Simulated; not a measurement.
# Y2Fe2O4, r2SCAN +U: a self-consistent calculation at fixed positions

Program: an electronic-structure code (development build), plane waves with its own PAW datasets. The cell is a known structure type with other elements put in, at an estimated volume. It was generated, and needn't be a real material.

## Input

Lengths are in Å, energies in eV and positions fractional. Keys for the starting density, mixing and convergence are left out.

```yaml
crystal:
  lattice:
    - [3.944694, 3.944694, 0.0]
    - [3.944694, -3.944694, 0.0]
    - [0.0, 0.0, 3.400802]
  atoms:
    - { symbol: "Y", position: [0.0, 0.5, 0.5] }
    - { symbol: "Y", position: [0.5, 0.0, 0.5] }
    - { symbol: Fe, position: [0.0, 0.0, 0.0], spin: 4.0 }
    - { symbol: Fe, position: [0.5, 0.5, 0.0], spin: -4.0 }
    - { symbol: O, position: [0.25, 0.25, 0.0] }
    - { symbol: O, position: [0.75, 0.75, 0.0] }
    - { symbol: O, position: [0.25, 0.75, 0.0] }
    - { symbol: O, position: [0.75, 0.25, 0.0] }
kpoints:
  mp_grid: { grid: [3, 3, 5], shift: [0.0, 0.0, 0.5] }
magnetization:
  spin_polarized: true
scf:
  occupations: { method: fermi_dirac }
hamiltonian:
  pseudopotentials: { kind: paw }
  xc: r2scan
  hubbard:
    projectors: all-electron-ortho-atomic
    sites: [{ species: Fe, l: d, u: 6.86, j: 0.45 }]
basis:
  ecutwfc: 500
```

## Result

- Free energy: -18969.0524 eV per cell, -2371.1316 eV per atom (its zero depends on the PAW datasets)
- Energy extrapolated to zero smearing: -18969.0407 eV per cell
- Valence electrons: 78
- k-points at the start of the run: 23 (the crystal's symmetry wasn't imposed)
- Spin: collinear
- Total spin moment of the cell: about 0.0 μB

Electrons near each atom are the smooth valence density's integral over a sphere (radii in Å: Y 1.40, Fe 1.40, O 0.95). The spheres may overlap, only waves up to 11 Å⁻¹ are summed, and the values aren't ionic charges. The spin moments are the program's own, from other spheres that don't overlap.

| Atom | Electrons | Spin moment, μB |
|---|---|---|
| Y 1 | 8.68 | 0.00 |
| Y 2 | 8.72 | 0.00 |
| Fe 3 | 15.96 | 3.25 |
| Fe 4 | 15.96 | -3.25 |
| O 5 | 5.75 | 0.00 |
| O 6 | 5.75 | 0.00 |
| O 7 | 5.75 | 0.00 |
| O 8 | 5.75 | 0.00 |

Long-wave Fourier components of the smooth valence density, as its integral over the cell times exp(-iG·r), in electrons:

| h k l | d, Å | Re | Im |
|---|---|---|---|
| 1 1 0 | 3.945 | 12.4 | 0.00 |
| 1 -1 0 | 3.945 | 12.4 | 0.00 |
| 0 0 1 | 3.401 | 31.6 | 0.00 |
| 0 1 1 | 2.904 | -0.04 | 0.00 |
| 0 1 -1 | 2.904 | -0.04 | 0.00 |
| 1 0 1 | 2.904 | 0.04 | 0.00 |
| 1 0 -1 | 2.904 | 0.04 | 0.00 |
| 2 0 0 | 2.789 | 14.1 | 0.00 |
| 0 2 0 | 2.789 | 14.1 | 0.00 |
| 1 1 1 | 2.576 | 29.2 | 0.00 |
| 1 1 -1 | 2.576 | 29.2 | 0.00 |
| 1 -1 1 | 2.576 | 29.2 | 0.00 |
| 1 -1 -1 | 2.576 | 29.2 | 0.00 |
| 2 -1 0 | 2.495 | 0.13 | 0.00 |

This state isn't known to be the ground state.
